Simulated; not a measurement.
# Ga2Ba, r2SCAN with spin-orbit coupling: a self-consistent calculation at fixed positions

Program: an electronic-structure code (development build), plane waves with its own PAW datasets. The cell is a known structure type with other elements put in, at an estimated volume. It was generated, and needn't be a real material.

## Input

Lengths are in Å, energies in eV and positions fractional. Keys for the starting density, mixing and convergence are left out.

```yaml
crystal:
  lattice:
    - [2.071611, 3.58813, 0.0]
    - [-2.071611, 3.58813, 0.0]
    - [0.0, 0.0, 5.456726]
  atoms:
    - { symbol: Ga, position: [0.3333, 0.3334, 0.432] }
    - { symbol: Ga, position: [0.6667, 0.6666, 0.568] }
    - { symbol: Ba, position: [0.0, 0.0, 0.0] }
kpoints:
  mp_grid: { grid: [5, 5, 4], shift: [0.0, 0.0, 0.0] }
magnetization:
  noncollinear: true
  spin_orbit: true
scf:
  occupations: { method: fermi_dirac }
hamiltonian:
  pseudopotentials: { kind: paw_fr }
  xc: r2scan
basis:
  ecutwfc: 500
```

## Result

- Free energy: -13527.9227 eV per cell, -4509.3076 eV per atom (its zero depends on the PAW datasets)
- Energy extrapolated to zero smearing: -13527.8959 eV per cell
- Valence electrons: 36
- k-points at the start of the run: 33
- Spin: spinor wavefunctions, with every site's spin moment under 0.01 μB

Electrons near each atom are the smooth valence density's integral over a sphere (radii in Å: Ga 1.40, Ba 1.40). The spheres may overlap, only waves up to 11 Å⁻¹ are summed, and the values aren't ionic charges.

| Atom | Electrons |
|---|---|
| Ga 1 | 12.16 |
| Ga 2 | 12.16 |
| Ba 3 | 7.36 |

Long-wave Fourier components of the smooth valence density, as the integral over the cell of the density times exp(-iG·r), in electrons:

| h k l | d, Å | Re | Im |
|---|---|---|---|
| 0 0 1 | 5.457 | -14.1 | 0.00 |
| 0 1 0 | 3.588 | -5.46 | 0.00 |
| 1 0 0 | 3.588 | -5.45 | 0.00 |
| 1 1 0 | 3.588 | -5.45 | 0.00 |
| 0 1 1 | 2.998 | 5.12 | 0.00 |
| 0 1 -1 | 2.998 | 18.2 | 0.00 |
| 1 0 1 | 2.998 | 5.11 | 0.00 |
| 1 0 -1 | 2.998 | 18.2 | 0.00 |
| 1 1 1 | 2.998 | 18.2 | 0.00 |
| 1 1 -1 | 2.998 | 5.11 | 0.00 |
| 0 0 2 | 2.728 | 13.9 | 0.00 |
| 0 1 2 | 2.172 | 6.27 | 0.00 |
| 0 1 -2 | 2.172 | -12.9 | 0.00 |
| 1 0 2 | 2.172 | 6.28 | 0.00 |

This state isn't known to be the ground state.
